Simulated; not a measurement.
# Au4Cs4, a composed functional: a self-consistent calculation at fixed positions

Program: an electronic-structure code (development build), plane waves with its own PAW datasets. The cell is a slab in vacuum. It was generated, and needn't be a real material.

## Input

Lengths are in Å, energies in eV and positions fractional. Keys for the starting density, mixing and convergence are left out.

```yaml
crystal:
  lattice:
    - [4.27157, 0.0, 0.0]
    - [-0.010256, -6.167506, 0.0]
    - [0.0, 0.0, 26.90814668]
  atoms:
    - { symbol: Au, position: [0.024268, 0.245105, 0.33673124] }
    - { symbol: Au, position: [0.991098, 0.819456, 0.43642296] }
    - { symbol: Au, position: [0.917501, 0.239116, 0.56665548] }
    - { symbol: Au, position: [0.879367, 0.757309, 0.67811881] }
    - { symbol: Cs, position: [0.517264, 0.731518, 0.31588946] }
    - { symbol: Cs, position: [0.453751, 0.241893, 0.44222202] }
    - { symbol: Cs, position: [0.40399, 0.776523, 0.57462137] }
    - { symbol: Cs, position: [0.458229, 0.237741, 0.68411054] }
kpoints:
  mp_grid: { grid: [4, 3, 1], shift: [0.0, 0.5, 0.0] }
magnetization:
  spin_polarized: false
scf:
  occupations: { method: fermi_dirac }
  lower_state_search: "off"
hamiltonian:
  pseudopotentials: { kind: paw }
  xc: { exchange: { slater: 0.27, rpbe: 0.73 }, correlation: lda }
efield:
  axis: 3
  dipole_correction: true
  amplitude: -0.097
basis:
  ecutwfc: 420
```

## Result

- Free energy: -75324.1764 eV per cell, -9415.5220 eV per atom (its zero depends on the PAW datasets)
- Energy extrapolated to zero smearing: -75324.1762 eV per cell
- Valence electrons: 112
- k-points at the start of the run: 7
- Spin: not polarised

Electrons near each atom are the smooth valence density's integral over a sphere (radii in Å: Au 1.40, Cs 1.40). The spheres may overlap, only waves up to 11 Å⁻¹ are summed, and the values aren't ionic charges.

| Atom | Electrons |
|---|---|
| Au 1 | 17.78 |
| Au 2 | 17.79 |
| Au 3 | 17.79 |
| Au 4 | 17.80 |
| Cs 5 | 6.68 |
| Cs 6 | 6.71 |
| Cs 7 | 6.71 |
| Cs 8 | 6.69 |

Long-wave Fourier components of the smooth valence density, as its integral over the cell times exp(-iG·r), in electrons:

| h k l | d, Å | Re | Im |
|---|---|---|---|
| 0 0 1 | 26.908 | -76.0 | 2.05 |
| 0 0 2 | 13.454 | 5.25 | 0.24 |
| 0 0 3 | 8.969 | 33.4 | -3.95 |
| 0 0 4 | 6.727 | -18.7 | 3.00 |
| 0 1 0 | 6.168 | 10.8 | -1.69 |
| 0 1 1 | 6.012 | -19.8 | 2.53 |
| 0 1 -1 | 6.012 | 1.00 | 3.58 |
| 0 1 2 | 5.606 | 10.6 | -1.66 |
| 0 1 -2 | 5.606 | 1.35 | -6.68 |
| 0 0 5 | 5.382 | -9.37 | 2.27 |
| 0 1 3 | 5.082 | 14.7 | -4.13 |
| 0 1 -3 | 5.082 | -19.0 | 6.16 |
| 0 1 4 | 4.546 | -37.0 | 10.5 |
| 0 1 -4 | 4.546 | 35.1 | -1.97 |

This state isn't known to be the ground state.
